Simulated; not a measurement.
# AuCrS2, a composed functional: a self-consistent calculation at fixed positions

Program: an electronic-structure code (development build), plane waves with its own PAW datasets. The cell is strained, with displaced atoms. It was generated, and needn't be a real material.

## Input

Lengths are in Å, energies in eV and positions fractional. Keys for the starting density, mixing and convergence are left out.

```yaml
crystal:
  lattice:
    - [1.740837, 3.031279, -0.005798]
    - [-1.775972, 3.051564, -0.007718]
    - [-1.760315, 1.007914, 7.212622]
  atoms:
    - { symbol: Au, position: [0.849261, 0.343909, 0.507778] }
    - { symbol: Cr, position: [0.34282, 0.345632, 0.989297], spin: 3.0 }
    - { symbol: S, position: [0.951309, 0.106335, 0.837328] }
    - { symbol: S, position: [0.721099, 0.561666, 0.176403] }
kpoints:
  mp_grid: { grid: [4, 4, 2], shift: [0, 0, 0] }
magnetization:
  spin_polarized: true
scf:
  occupations: { method: fermi_dirac }
hamiltonian:
  pseudopotentials: { kind: paw }
  xc: { preset: r2scan0, exx: 0.193 }
basis:
  ecutwfc: 500
```

## Result

The hybrid ran on the mesh above. Its free energy and density were then corrected to a 6×6×3 mesh, by adding the change that an r2SCAN run showed between the two meshes.

- Free energy: -18356.9197 eV per cell, -4589.2299 eV per atom (its zero depends on the PAW datasets)
- Valence electrons: 45
- k-points at the start of the run: 20
- Spin: collinear
- Total spin moment of the cell: about 3.0 μB

Electrons near each atom are the smooth valence density's integral over a sphere (radii in Å: Au 1.40, Cr 1.40, S 1.32). The spheres may overlap, only waves up to 11 Å⁻¹ are summed, and the values aren't ionic charges. The spin moments are the program's own, from other spheres that don't overlap.

| Atom | Electrons | Spin moment, μB |
|---|---|---|
| Au 1 | 17.81 | 0.00 |
| Cr 2 | 13.54 | 2.73 |
| S 3 | 5.65 | -0.07 |
| S 4 | 5.49 | -0.07 |

Long-wave Fourier components of the smooth valence density, as its integral over the cell times exp(-iG·r), in electrons:

| h k l | d, Å | Re | Im |
|---|---|---|---|
| 0 0 1 | 7.216 | 0.50 | 1.46 |
| 0 0 2 | 3.608 | 20.1 | 0.34 |
| 0 1 1 | 3.028 | 4.57 | 4.96 |
| 1 1 0 | 3.014 | 2.52 | -5.86 |
| 1 0 0 | 3.000 | 3.73 | 5.07 |
| 0 1 0 | 2.947 | -11.9 | -17.8 |
| 1 1 1 | 2.925 | -7.92 | 20.0 |
| 1 0 -1 | 2.918 | -12.2 | -17.8 |
| 0 1 2 | 2.660 | -8.29 | -12.6 |
| 1 1 -1 | 2.656 | -4.80 | 14.4 |
| 1 0 1 | 2.642 | -8.55 | -12.3 |
| 0 1 -1 | 2.502 | -1.58 | -0.96 |
| 1 0 -2 | 2.484 | -1.96 | -0.73 |
| 1 1 2 | 2.483 | -2.91 | 0.72 |

This state isn't known to be the ground state. A hybrid can settle in a wrong state on a partly filled d or f shell, so these values are doubtful.
